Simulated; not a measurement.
# ReO6MgSr2, a composed functional: a self-consistent calculation at fixed positions

Program: an electronic-structure code (development build), plane waves with its own PAW datasets. The cell matches entry 1532707 of the Crystallography Open Database, at 1.022 times its volume per atom.

## Input

Lengths are in Å, energies in eV and positions fractional. Keys for the starting density, mixing and convergence are left out.

```yaml
crystal:
  lattice:
    - [0.0, 5.612278, 0.0]
    - [5.612278, 0.0, 0.0]
    - [2.806139, 2.806139, -3.991095]
  atoms:
    - { symbol: Re, position: [0.0, 0.0, 0.0] }
    - { symbol: O, position: [0.2466, 0.2466, 0.0] }
    - { symbol: O, position: [0.2466, 0.7534, 0.0] }
    - { symbol: O, position: [0.7534, 0.7534, 0.0] }
    - { symbol: O, position: [0.7534, 0.2466, 0.0] }
    - { symbol: Mg, position: [0.5, 0.5, 0.0] }
    - { symbol: O, position: [0.2471, 0.2471, 0.5058] }
    - { symbol: O, position: [0.7529, 0.7529, 0.4942] }
    - { symbol: Sr, position: [0.75, 0.25, 0.5] }
    - { symbol: Sr, position: [0.25, 0.75, 0.5] }
kpoints:
  mp_grid: { grid: [2, 2, 3], shift: [0, 0, 0] }
magnetization:
  spin_polarized: false
scf:
  occupations: { method: fermi_dirac, width: 0.1149 }
hamiltonian:
  pseudopotentials: { kind: paw }
  xc:
    exchange: pbe
    correlation: pbe
    exx: { coeff: 0.426, omega: 0.339 }
basis:
  ecutwfc: 420
```

## Result

The hybrid ran on the mesh above. Its free energy and density were then corrected to a 4×4×5 mesh, by adding the change that a PBE run showed between the two meshes.

- Free energy: -23302.1050 eV per cell, -2330.2105 eV per atom (its zero depends on the PAW datasets)
- Valence electrons: 81
- k-points at the start of the run: 6
- Spin: not polarised

Electrons near each atom are the smooth valence density's integral over a sphere (radii in Å: Re 1.40, O 0.95, Mg 1.40, Sr 1.40). The spheres may overlap, only waves up to 11 Å⁻¹ are summed, and the values aren't ionic charges.

| Atom | Electrons |
|---|---|
| Re 1 | 14.23 |
| O 2 | 5.77 |
| O 3 | 5.77 |
| O 4 | 5.77 |
| O 5 | 5.77 |
| Mg 6 | 10.03 |
| O 7 | 5.76 |
| O 8 | 5.76 |
| Sr 9 | 7.98 |
| Sr 10 | 7.98 |

Long-wave Fourier components of the smooth valence density, as the integral over the cell of the density times exp(-iG·r), in electrons:

| h k l | d, Å | Re | Im |
|---|---|---|---|
| 0 1 0 | 4.591 | 3.30 | 0.00 |
| 0 1 1 | 4.591 | 3.29 | 0.00 |
| 1 0 0 | 4.591 | 3.30 | 0.00 |
| 1 0 1 | 4.591 | 3.29 | 0.00 |
| 0 0 1 | 3.991 | 16.2 | 0.00 |
| 1 1 1 | 3.969 | 16.1 | 0.00 |
| 1 -1 0 | 3.969 | 16.2 | 0.00 |
| 1 1 0 | 2.814 | 14.1 | 0.00 |
| 1 1 2 | 2.814 | 14.1 | 0.00 |
| 1 -1 1 | 2.814 | 14.1 | 0.00 |
| 1 -1 -1 | 2.814 | 14.1 | 0.00 |
| 0 2 1 | 2.806 | 14.0 | 0.00 |
| 2 0 1 | 2.806 | 14.0 | 0.00 |
| 0 1 -1 | 2.404 | -0.45 | 0.00 |

This state isn't known to be the ground state.
